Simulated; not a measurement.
# Sc2H4, Hartree-Fock: a self-consistent calculation at fixed positions

Program: an electronic-structure code (development build), plane waves with its own PAW datasets. The cell is strained, with displaced atoms. It was generated, and needn't be a real material.

## Input

Lengths are in Å, energies in eV and positions fractional. Keys for the starting density, mixing and convergence are left out.

```yaml
crystal:
  lattice:
    - [-2.365214, 4.758004, 2.387598]
    - [2.405777, -0.02072, 2.469601]
    - [2.412174, 2.416041, -0.027118]
  atoms:
    - { symbol: Sc, position: [0.003095, 0.002582, 0.978043] }
    - { symbol: Sc, position: [0.476832, 0.542578, 0.980025] }
    - { symbol: H, position: [0.133177, 0.383301, 0.212187] }
    - { symbol: H, position: [0.611047, 0.825451, 0.225004] }
    - { symbol: H, position: [0.386505, 0.126322, 0.760905] }
    - { symbol: H, position: [0.882664, 0.634259, 0.716136] }
kpoints:
  mp_grid: { grid: [2, 4, 4], shift: [0, 0, 0] }
magnetization:
  spin_polarized: false
scf:
  occupations: { method: fermi_dirac, width: 0.0202 }
hamiltonian:
  pseudopotentials: { kind: paw }
  xc: hf
basis:
  ecutwfc: 420
```

## Result

The hybrid ran on the mesh above. Its free energy and density were then corrected to a 3×6×6 mesh, by adding the change that a PBE run showed between the two meshes.

- Free energy: -4293.6782 eV per cell, -715.6130 eV per atom (its zero depends on the PAW datasets)
- Valence electrons: 26
- k-points at the start of the run: 20
- Spin: not polarised

Electrons near each atom are the smooth valence density's integral over a sphere (radii in Å: Sc 1.40, H 0.66). The spheres may overlap, only waves up to 11 Å⁻¹ are summed, and the values aren't ionic charges.

| Atom | Electrons |
|---|---|
| Sc 1 | 9.32 |
| Sc 2 | 9.45 |
| H 3 | 0.77 |
| H 4 | 0.76 |
| H 5 | 0.77 |
| H 6 | 0.74 |

Long-wave Fourier components of the smooth valence density, as its integral over the cell times exp(-iG·r), in electrons:

| h k l | d, Å | Re | Im |
|---|---|---|---|
| 1 0 0 | 5.507 | -0.02 | -1.58 |
| 0 1 0 | 2.980 | 0.02 | 1.79 |
| 1 0 1 | 2.932 | -0.05 | -1.02 |
| 0 1 1 | 2.906 | 0.25 | 1.62 |
| 0 0 1 | 2.826 | 11.7 | 1.53 |
| 1 -1 0 | 2.816 | 11.1 | 2.29 |
| 1 1 1 | 2.785 | 10.8 | 0.50 |
| 2 0 0 | 2.754 | 11.2 | 1.39 |
| 1 1 0 | 2.462 | 7.62 | -0.89 |
| 2 0 1 | 2.402 | 7.00 | 2.29 |
| 1 -1 -1 | 2.399 | 7.21 | 1.27 |
| 1 0 -1 | 2.236 | -0.13 | -1.00 |
| 2 1 1 | 2.207 | 0.46 | -0.33 |
| 2 -1 0 | 2.205 | 0.67 | -2.38 |

This state isn't known to be the ground state.
